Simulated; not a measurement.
# F6TiRb2K, r2SCAN: a self-consistent calculation at fixed positions

Program: an electronic-structure code (development build), plane waves with its own PAW datasets. The cell is strained, with displaced atoms. It was generated, and needn't be a real material.

## Input

Lengths are in Å, energies in eV and positions fractional. Keys for the starting density, mixing and convergence are left out.

```yaml
crystal:
  lattice:
    - [0.000264, 4.435799, 4.448524]
    - [4.439929, 0.003105, 4.445683]
    - [4.445137, 4.438167, -0.002104]
  atoms:
    - { symbol: F, position: [0.801748, 0.231966, 0.207763] }
    - { symbol: F, position: [0.174598, 0.77994, 0.269964] }
    - { symbol: F, position: [0.224608, 0.792218, 0.778156] }
    - { symbol: F, position: [0.785102, 0.209713, 0.777192] }
    - { symbol: F, position: [0.227822, 0.197599, 0.786713] }
    - { symbol: F, position: [0.779843, 0.813409, 0.198292] }
    - { symbol: Ti, position: [0.978709, 0.002938, 0.991142] }
    - { symbol: Rb, position: [0.20483, 0.288156, 0.242524] }
    - { symbol: Rb, position: [0.745986, 0.742771, 0.73139] }
    - { symbol: K, position: [0.512559, 0.531243, 0.469057] }
kpoints:
  mp_grid: { grid: [4, 4, 4], shift: [0.5, 0.5, 0.0] }
magnetization:
  spin_polarized: false
scf:
  occupations: { method: fermi_dirac, width: 0.1482 }
  lower_state_search: "off"
hamiltonian:
  pseudopotentials: { kind: paw }
  xc: r2scan
basis:
  ecutwfc: 500
```

## Result

- Free energy: -15475.9294 eV per cell, -1547.5929 eV per atom (its zero depends on the PAW datasets)
- Energy extrapolated to zero smearing: -15475.7389 eV per cell
- Valence electrons: 81
- k-points at the start of the run: 32
- Spin: not polarised

Electrons near each atom are the smooth valence density's integral over a sphere (radii in Å: F 0.96, Ti 1.40, Rb 1.40, K 1.40). The spheres may overlap, only waves up to 11 Å⁻¹ are summed, and the values aren't ionic charges.

| Atom | Electrons |
|---|---|
| F 1 | 6.75 |
| F 2 | 6.74 |
| F 3 | 6.77 |
| F 4 | 6.80 |
| F 5 | 6.74 |
| F 6 | 6.84 |
| Ti 7 | 12.48 |
| Rb 8 | 7.45 |
| Rb 9 | 7.45 |
| K 10 | 7.93 |

Long-wave Fourier components of the smooth valence density, as the integral over the cell of the density times exp(-iG·r), in electrons:

| h k l | d, Å | Re | Im |
|---|---|---|---|
| 0 0 1 | 5.133 | 8.95 | -0.62 |
| 1 1 1 | 5.130 | 10.4 | 1.82 |
| 1 0 0 | 5.129 | 13.9 | 2.22 |
| 0 1 0 | 5.125 | 10.8 | 1.08 |
| 1 1 0 | 4.448 | 17.6 | -0.83 |
| 0 1 1 | 4.442 | 17.3 | -0.42 |
| 1 0 1 | 4.435 | 17.4 | -0.33 |
| 1 0 -1 | 3.145 | 11.3 | 4.77 |
| 1 2 1 | 3.142 | 12.7 | 2.99 |
| 2 1 1 | 3.141 | 11.6 | 0.70 |
| 1 1 2 | 3.141 | 10.8 | 6.90 |
| 0 1 -1 | 3.140 | 12.3 | -6.77 |
| 1 -1 0 | 3.137 | 12.1 | 3.13 |
| 1 1 -1 | 2.682 | -3.03 | 2.38 |

This state isn't known to be the ground state.
